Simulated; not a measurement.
# Cu2F4, HSE06: a self-consistent calculation at fixed positions

Program: an electronic-structure code (development build), plane waves with its own PAW datasets. The cell matches entry 1533167 of the Crystallography Open Database, at 0.976 times its volume per atom.

## Input

Lengths are in Å, energies in eV and positions fractional. Keys for the starting density, mixing and convergence are left out.

```yaml
crystal:
  lattice:
    - [3.28239479, 0.0, 0.0]
    - [0.0, 4.53226406, 0.0]
    - [-2.74817487, 0.0, 4.55390862]
  atoms:
    - { symbol: Cu, position: [0.0, 0.0, 0.0], spin: 1.0 }
    - { symbol: Cu, position: [0.0, 0.5, 0.5], spin: -1.0 }
    - { symbol: F, position: [0.2558, 0.2968, 0.2951] }
    - { symbol: F, position: [0.7442, 0.7968, 0.2049] }
    - { symbol: F, position: [0.7442, 0.7032, 0.7049] }
    - { symbol: F, position: [0.2558, 0.2032, 0.7951] }
kpoints:
  mp_grid: { grid: [4, 2, 2], shift: [0, 0, 0] }
magnetization:
  spin_polarized: true
scf:
  occupations: { method: methfessel_paxton, width: 0.0168 }
hamiltonian:
  pseudopotentials: { kind: paw }
  xc: hse06
basis:
  ecutwfc: 420
```

## Result

The hybrid ran on the mesh above. Its free energy and density were then corrected to a 6×4×4 mesh, by adding the change that a PBE run showed between the two meshes.

- Free energy: -16480.4721 eV per cell, -2746.7453 eV per atom (its zero depends on the PAW datasets)
- Valence electrons: 66
- k-points at the start of the run: 12
- Spin: collinear
- Total spin moment of the cell: about 0.0 μB

Electrons near each atom are the smooth valence density's integral over a sphere (radii in Å: Cu 1.40, F 0.96). The spheres may overlap, only waves up to 11 Å⁻¹ are summed, and the values aren't ionic charges. The spin moments are the program's own, from other spheres that don't overlap.

| Atom | Electrons | Spin moment, μB |
|---|---|---|
| Cu 1 | 18.87 | 0.82 |
| Cu 2 | 18.87 | -0.82 |
| F 3 | 6.78 | 0.00 |
| F 4 | 6.78 | 0.00 |
| F 5 | 6.78 | 0.00 |
| F 6 | 6.78 | 0.00 |

Long-wave Fourier components of the smooth valence density, as its integral over the cell times exp(-iG·r), in electrons:

| h k l | d, Å | Re | Im |
|---|---|---|---|
| 0 1 1 | 3.212 | 31.3 | 0.00 |
| 0 1 -1 | 3.212 | 31.3 | 0.00 |
| 1 0 0 | 2.810 | 27.1 | 0.00 |
| 1 1 -1 | 2.647 | 21.4 | 0.00 |
| 1 -1 -1 | 2.647 | 21.4 | 0.00 |
| 1 0 -2 | 2.516 | 16.5 | 0.00 |
| 1 1 0 | 2.388 | -18.0 | 0.00 |
| 1 -1 0 | 2.388 | 18.0 | 0.00 |
| 0 0 2 | 2.277 | 9.66 | 0.00 |
| 0 2 0 | 2.266 | 9.86 | 0.00 |
| 1 1 -2 | 2.200 | 14.6 | 0.00 |
| 1 -1 -2 | 2.200 | -14.6 | 0.00 |
| 0 1 2 | 2.035 | 8.48 | 0.00 |
| 0 1 -2 | 2.035 | -8.48 | 0.00 |

This state isn't known to be the ground state.
